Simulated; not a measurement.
# Ga2Na2As4K4, RPBE: a self-consistent calculation at fixed positions

Program: an electronic-structure code (development build), plane waves with its own PAW datasets. The cell matches entry 8104487 of the Crystallography Open Database, at 1.027 times its volume per atom.

## Input

Lengths are in Å, energies in eV and positions fractional. Keys for the starting density, mixing and convergence are left out.

```yaml
crystal:
  lattice:
    - [0.0, 0.0, 6.631339]
    - [6.79224, 0.0, 0.0]
    - [3.39612, 7.469486, -3.315669]
  atoms:
    - { symbol: Ga, position: [0.75, 0.5, 0.0] }
    - { symbol: Ga, position: [0.25, 0.5, 0.0] }
    - { symbol: Na, position: [0.25, 0.0, 0.0] }
    - { symbol: Na, position: [0.75, 0.0, 0.0] }
    - { symbol: As, position: [0.59463, 0.60684, 0.18926] }
    - { symbol: As, position: [0.40537, 0.39316, 0.81074] }
    - { symbol: As, position: [0.90537, 0.7961, 0.81074] }
    - { symbol: As, position: [0.09463, 0.2039, 0.18926] }
    - { symbol: K, position: [0.82584, 0.41583, 0.65168] }
    - { symbol: K, position: [0.17416, 0.58417, 0.34832] }
    - { symbol: K, position: [0.67416, 0.06751, 0.34832] }
    - { symbol: K, position: [0.32584, 0.93249, 0.65168] }
kpoints:
  mp_grid: { grid: [3, 3, 3], shift: [0.0, 0.0, 0.0] }
magnetization:
  spin_polarized: false
scf:
  occupations: { method: fermi_dirac, width: 0.0137 }
  lower_state_search: "off"
hamiltonian:
  pseudopotentials: { kind: paw }
  xc: rpbe
basis:
  ecutwfc: 420
```

## Result

- Free energy: -36177.5336 eV per cell, -3014.7945 eV per atom (its zero depends on the PAW datasets)
- Energy extrapolated to zero smearing: -36177.5336 eV per cell
- Valence electrons: 140
- k-points at the start of the run: 8
- Spin: not polarised

Electrons near each atom are the smooth valence density's integral over a sphere (radii in Å: Ga 1.40, Na 1.40, As 1.40, K 1.40). The spheres may overlap, only waves up to 11 Å⁻¹ are summed, and the values aren't ionic charges.

| Atom | Electrons |
|---|---|
| Ga 1 | 12.00 |
| Ga 2 | 12.00 |
| Na 3 | 8.32 |
| Na 4 | 8.32 |
| As 5 | 14.10 |
| As 6 | 14.10 |
| As 7 | 14.10 |
| As 8 | 14.10 |
| K 9 | 7.84 |
| K 10 | 7.84 |
| K 11 | 7.84 |
| K 12 | 7.84 |

Long-wave Fourier components of the smooth valence density, as its integral over the cell times exp(-iG·r), in electrons:

| h k l | d, Å | Re | Im |
|---|---|---|---|
| 0 0 1 | 7.470 | 43.6 | 0.00 |
| 0 1 0 | 6.183 | -20.0 | 0.00 |
| 0 1 1 | 6.183 | -20.0 | 0.00 |
| 0 1 -1 | 4.016 | -3.87 | 0.00 |
| 0 1 2 | 4.016 | -3.87 | 0.00 |
| 1 1 -1 | 4.005 | 22.1 | 0.00 |
| 1 -1 0 | 4.005 | 22.1 | 0.00 |
| 1 1 1 | 4.005 | -22.1 | 0.00 |
| 1 -1 -2 | 4.005 | -22.1 | 0.00 |
| 0 0 2 | 3.735 | -6.76 | 0.00 |
| 0 2 1 | 3.396 | -24.8 | 0.00 |
| 2 0 -1 | 3.316 | 32.5 | 0.00 |
| 0 2 0 | 3.092 | 31.2 | 0.00 |
| 0 2 2 | 3.092 | 31.2 | 0.00 |

This state isn't known to be the ground state.
